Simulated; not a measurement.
# Y2Li2F8, a composed functional: a self-consistent calculation at fixed positions

Program: an electronic-structure code (development build), plane waves with its own PAW datasets. The cell matches entry 1531438 of the Crystallography Open Database, at 1.024 times its volume per atom.

## Input

Lengths are in Å, energies in eV and positions fractional. Keys for the starting density, mixing and convergence are left out.

```yaml
crystal:
  lattice:
    - [-0.443332, 0.0, 4.798098]
    - [5.081397, 0.0, 0.0]
    - [2.319032, 5.249816, 2.399049]
  atoms:
    - { symbol: "Y", position: [0.121, 0.371, 0.758] }
    - { symbol: "Y", position: [0.879, 0.629, 0.242] }
    - { symbol: Li, position: [0.638, 0.888, 0.724] }
    - { symbol: Li, position: [0.362, 0.112, 0.276] }
    - { symbol: F, position: [0.8398, 0.6408, 0.5924] }
    - { symbol: F, position: [0.5678, 0.2668, 0.5924] }
    - { symbol: F, position: [0.1602, 0.3592, 0.4076] }
    - { symbol: F, position: [0.4322, 0.7332, 0.4076] }
    - { symbol: F, position: [0.7243, 0.3983, 0.0634] }
    - { symbol: F, position: [0.2123, 0.0383, 0.0634] }
    - { symbol: F, position: [0.2757, 0.6017, 0.9366] }
    - { symbol: F, position: [0.7877, 0.9617, 0.9366] }
kpoints:
  mp_grid: { grid: [4, 4, 4], shift: [0.0, 0.0, 0.5] }
magnetization:
  spin_polarized: false
scf:
  occupations: { method: cold, width: 0.2476 }
  lower_state_search: "off"
hamiltonian:
  pseudopotentials: { kind: paw }
  xc: { exchange: r2scan, correlation: pbe }
basis:
  ecutwfc: 500
```

## Result

- Free energy: -14630.7342 eV per cell, -1219.2279 eV per atom (its zero depends on the PAW datasets)
- Energy extrapolated to zero smearing: -14630.7342 eV per cell
- Valence electrons: 84
- k-points at the start of the run: 22
- Spin: not polarised

Electrons near each atom are the smooth valence density's integral over a sphere (radii in Å: Y 1.40, Li 1.40, F 0.96). The spheres may overlap, only waves up to 11 Å⁻¹ are summed, and the values aren't ionic charges.

| Atom | Electrons |
|---|---|
| Y 1 | 9.18 |
| Y 2 | 9.18 |
| Li 3 | 3.98 |
| Li 4 | 3.98 |
| F 5 | 6.84 |
| F 6 | 6.84 |
| F 7 | 6.84 |
| F 8 | 6.84 |
| F 9 | 6.84 |
| F 10 | 6.84 |
| F 11 | 6.84 |
| F 12 | 6.84 |

Long-wave Fourier components of the smooth valence density, as the integral over the cell of the density times exp(-iG·r), in electrons:

| h k l | d, Å | Re | Im |
|---|---|---|---|
| 0 0 1 | 5.250 | 2.34 | 0.00 |
| 0 1 0 | 4.558 | -14.2 | 0.00 |
| 0 1 1 | 4.558 | 14.2 | 0.00 |
| 1 0 0 | 4.364 | 3.76 | 0.00 |
| 1 0 1 | 4.364 | 3.76 | 0.00 |
| 1 -1 1 | 2.999 | -10.3 | 0.00 |
| 1 -1 -1 | 2.999 | 10.3 | 0.00 |
| 0 1 -1 | 2.878 | 4.91 | 0.00 |
| 0 1 2 | 2.878 | -4.91 | 0.00 |
| 1 0 -1 | 2.828 | 8.21 | 0.00 |
| 1 0 2 | 2.828 | 8.21 | 0.00 |
| 1 1 0 | 2.813 | -10.9 | 0.00 |
| 1 1 2 | 2.813 | 10.9 | 0.00 |
| 0 0 2 | 2.625 | 10.4 | 0.00 |

This state isn't known to be the ground state.
